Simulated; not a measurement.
# O2Pd2Pt6Lu2, LDA: a self-consistent calculation at fixed positions

Program: an electronic-structure code (development build), plane waves with its own PAW datasets. The cell is a stack of two films. It was generated, and needn't be a real material.

## Input

Lengths are in Å, energies in eV and positions fractional. Keys for the starting density, mixing and convergence are left out.

```yaml
crystal:
  lattice:
    - [5.693627, -0.013278, 0.013579]
    - [0.008502, -3.61032, -0.003921]
    - [0.023859, 0.010759, 9.834326]
  atoms:
    - { symbol: O, position: [0.58285, 0.270212, 0.209827] }
    - { symbol: O, position: [0.0991, 0.233719, 0.201579] }
    - { symbol: Pd, position: [0.359199, 0.303373, 0.064375] }
    - { symbol: Pd, position: [0.853753, 0.774681, 0.179251] }
    - { symbol: Pt, position: [0.270074, 0.741572, 0.563378] }
    - { symbol: Pt, position: [0.731191, 0.722841, 0.893159] }
    - { symbol: Pt, position: [0.521624, 0.299264, 0.364498] }
    - { symbol: Pt, position: [0.001421, 0.276839, 0.72419] }
    - { symbol: Pt, position: [0.017651, 0.22253, 0.35428] }
    - { symbol: Pt, position: [0.507083, 0.246805, 0.705364] }
    - { symbol: Lu, position: [0.741774, 0.728511, 0.527322] }
    - { symbol: Lu, position: [0.253909, 0.781791, 0.859889] }
kpoints:
  mp_grid: { grid: [3, 5, 2], shift: [0.5, 0.0, 0.5] }
magnetization:
  spin_polarized: false
scf:
  occupations: { method: gaussian, width: 0.0922 }
  lower_state_search: "off"
hamiltonian:
  pseudopotentials: { kind: paw }
  xc: lda
basis:
  ecutwfc: 420
```

## Result

- Free energy: -117247.8661 eV per cell, -9770.6555 eV per atom (its zero depends on the PAW datasets)
- Energy extrapolated to zero smearing: -117247.8435 eV per cell
- Valence electrons: 206
- k-points at the start of the run: 15
- Spin: not polarised

Electrons near each atom are the smooth valence density's integral over a sphere (radii in Å: O 0.95, Pd 1.40, Pt 1.40, Lu 1.40). The spheres may overlap, only waves up to 11 Å⁻¹ are summed, and the values aren't ionic charges.

| Atom | Electrons |
|---|---|
| O 1 | 6.15 |
| O 2 | 6.09 |
| Pd 3 | 17.51 |
| Pd 4 | 17.19 |
| Pt 5 | 17.02 |
| Pt 6 | 16.81 |
| Pt 7 | 18.18 |
| Pt 8 | 17.06 |
| Pt 9 | 18.11 |
| Pt 10 | 17.14 |
| Lu 11 | 23.21 |
| Lu 12 | 23.25 |

Long-wave Fourier components of the smooth valence density, as its integral over the cell times exp(-iG·r), in electrons:

| h k l | d, Å | Re | Im |
|---|---|---|---|
| 0 0 1 | 9.834 | -13.4 | 13.3 |
| 1 0 0 | 5.694 | -6.15 | 0.83 |
| 1 0 1 | 4.938 | 13.7 | -22.6 |
| 0 0 2 | 4.917 | -10.5 | 5.56 |
| 1 0 -1 | 4.917 | -16.1 | -8.93 |
| 1 0 2 | 3.730 | -11.9 | 3.43 |
| 1 0 -2 | 3.713 | -19.9 | 0.21 |
| 0 1 0 | 3.610 | -7.53 | 4.33 |
| 0 1 -1 | 3.392 | 27.9 | 3.21 |
| 0 1 1 | 3.387 | -23.6 | 3.57 |
| 0 0 3 | 3.278 | -20.7 | 7.11 |
| 1 1 0 | 3.055 | -9.79 | 6.27 |
| 1 -1 0 | 3.042 | 25.3 | -13.8 |
| 1 1 1 | 2.918 | 12.8 | 21.2 |

This state isn't known to be the ground state.
